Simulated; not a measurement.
# Co2, PBE: a self-consistent calculation at fixed positions

Program: an electronic-structure code (development build), plane waves with its own PAW datasets. The cell is a known structure type with other elements put in, at an estimated volume. It was generated, and needn't be a real material.

## Input

Lengths are in Å, energies in eV and positions fractional. Keys for the starting density, mixing and convergence are left out.

```yaml
crystal:
  lattice:
    - [2.55610246, 0.0, 0.0]
    - [-1.27805123, 2.21364967, 0.0]
    - [0.0, 0.0, 4.14088599]
  atoms:
    - { symbol: Co, position: [0.333333333, 0.666666667, 0.25], spin: 2.57, spin_axis: [0.0, 0.0, 1.0] }
    - { symbol: Co, position: [0.666666667, 0.333333333, 0.75], spin: 2.57, spin_axis: [0.86603, 0.0, -0.5] }
kpoints:
  mp_grid: { grid: [8, 8, 4], shift: [0.0, 0.0, 0.5] }
magnetization:
  noncollinear: true
  spin_orbit: false
scf:
  occupations: { method: cold, width: 0.1586 }
hamiltonian:
  pseudopotentials: { kind: paw }
  xc: pbe
basis:
  ecutwfc: 420
```

## Result

The moments were held by a constraint that the input above leaves out: spin_locking {"lock_directions": true}.

- Free energy: -10251.8254 eV per cell, -5125.9127 eV per atom (its zero depends on the PAW datasets)
- Energy extrapolated to zero smearing: -10251.8227 eV per cell
- Valence electrons: 34
- k-points at the start of the run: 20
- Spin: spinor wavefunctions
- Total spin moment of the cell: about (1.3, 0.0, 0.7) μB

Electrons near each atom are the smooth valence density's integral over a sphere (radii in Å: Co 1.39). The spheres may overlap, only waves up to 11 Å⁻¹ are summed, and the values aren't ionic charges. The spin moments are the program's own, under a smooth weight round each atom that overlaps its neighbours', so an atom can show some of a neighbour's spin and they needn't add up to the total.

| Atom | Electrons | Spin moment (x, y, z), μB |
|---|---|---|
| Co 1 | 16.87 | 0.01, 0.00, 1.47 |
| Co 2 | 16.87 | 1.28, 0.00, -0.73 |

Long-wave Fourier components of the smooth valence density, as its integral over the cell times exp(-iG·r), in electrons:

| h k l | d, Å | Re | Im |
|---|---|---|---|
| 1 0 0 | 2.214 | -10.3 | 0.00 |
| 1 -1 0 | 2.214 | -10.3 | 0.00 |
| 0 1 0 | 2.214 | -10.3 | 0.00 |
| 0 0 2 | 2.070 | -19.6 | 0.00 |
| 1 0 1 | 1.952 | -16.1 | 0.00 |
| 1 0 -1 | 1.952 | 16.1 | 0.00 |
| 1 -1 1 | 1.952 | 16.1 | 0.00 |
| 1 -1 -1 | 1.952 | -16.1 | 0.00 |
| 0 1 1 | 1.952 | 16.1 | 0.00 |
| 0 1 -1 | 1.952 | -16.1 | 0.00 |
| 0 1 2 | 1.512 | 7.16 | 0.00 |
| 0 1 -2 | 1.512 | 7.16 | 0.00 |
| 1 0 2 | 1.512 | 7.16 | 0.00 |
| 1 0 -2 | 1.512 | 7.16 | 0.00 |
